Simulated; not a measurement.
# Mn4ZnIn, r2SCAN: a self-consistent calculation at fixed positions

Program: an electronic-structure code (development build), plane waves with its own PAW datasets. The cell is a known structure type with other elements put in, then strained and with its atoms displaced. It was generated, and needn't be a real material.

## Input

Lengths are in Å, energies in eV and positions fractional. Keys for the starting density, mixing and convergence are left out.

```yaml
crystal:
  lattice:
    - [-0.016181, 3.401816, 3.562273]
    - [3.580961, -0.09674, 3.642831]
    - [3.550957, 3.452371, -0.066736]
  atoms:
    - { symbol: Mn, position: [0.65584, 0.599055, 0.605382] }
    - { symbol: Mn, position: [0.110133, 0.622937, 0.637599] }
    - { symbol: Mn, position: [0.627548, 0.63976, 0.10623] }
    - { symbol: Mn, position: [0.635972, 0.139596, 0.616683] }
    - { symbol: Zn, position: [0.025459, 0.011077, 0.991628] }
    - { symbol: In, position: [0.243425, 0.268626, 0.264227] }
kpoints:
  mp_grid: { grid: [5, 4, 4], shift: [0.0, 0.5, 0.0] }
magnetization:
  spin_polarized: false
scf:
  occupations: { method: fermi_dirac }
  lower_state_search: "off"
hamiltonian:
  pseudopotentials: { kind: paw }
  xc: r2scan
basis:
  ecutwfc: 500
```

## Result

- Free energy: -24548.5600 eV per cell, -4091.4267 eV per atom (its zero depends on the PAW datasets)
- Energy extrapolated to zero smearing: -24548.4099 eV per cell
- Valence electrons: 85
- k-points at the start of the run: 40
- Spin: not polarised

Electrons near each atom are the smooth valence density's integral over a sphere (radii in Å: Mn 1.40, Zn 1.40, In 1.40). The spheres may overlap, only waves up to 11 Å⁻¹ are summed, and the values aren't ionic charges.

| Atom | Electrons |
|---|---|
| Mn 1 | 14.72 |
| Mn 2 | 14.67 |
| Mn 3 | 14.63 |
| Mn 4 | 14.62 |
| Zn 5 | 11.13 |
| In 6 | 11.54 |

Long-wave Fourier components of the smooth valence density, as its integral over the cell times exp(-iG·r), in electrons:

| h k l | d, Å | Re | Im |
|---|---|---|---|
| 0 1 0 | 4.191 | -10.1 | 5.53 |
| 0 0 1 | 4.143 | -8.14 | 8.47 |
| 1 0 0 | 4.066 | -3.84 | 9.26 |
| 1 1 1 | 4.040 | -7.42 | -8.15 |
| 1 1 0 | 3.634 | -0.70 | -1.59 |
| 0 1 1 | 3.574 | 3.39 | 2.13 |
| 1 0 1 | 3.473 | -1.75 | -0.60 |
| 0 1 -1 | 2.564 | 14.4 | 3.42 |
| 1 2 1 | 2.552 | 14.1 | -4.57 |
| 1 0 -1 | 2.544 | 13.6 | -5.15 |
| 1 -1 0 | 2.507 | 13.2 | -3.20 |
| 1 1 2 | 2.475 | 13.8 | -6.59 |
| 2 1 1 | 2.460 | 13.2 | -5.13 |
| 1 2 0 | 2.209 | 21.4 | 12.0 |

This state isn't known to be the ground state.
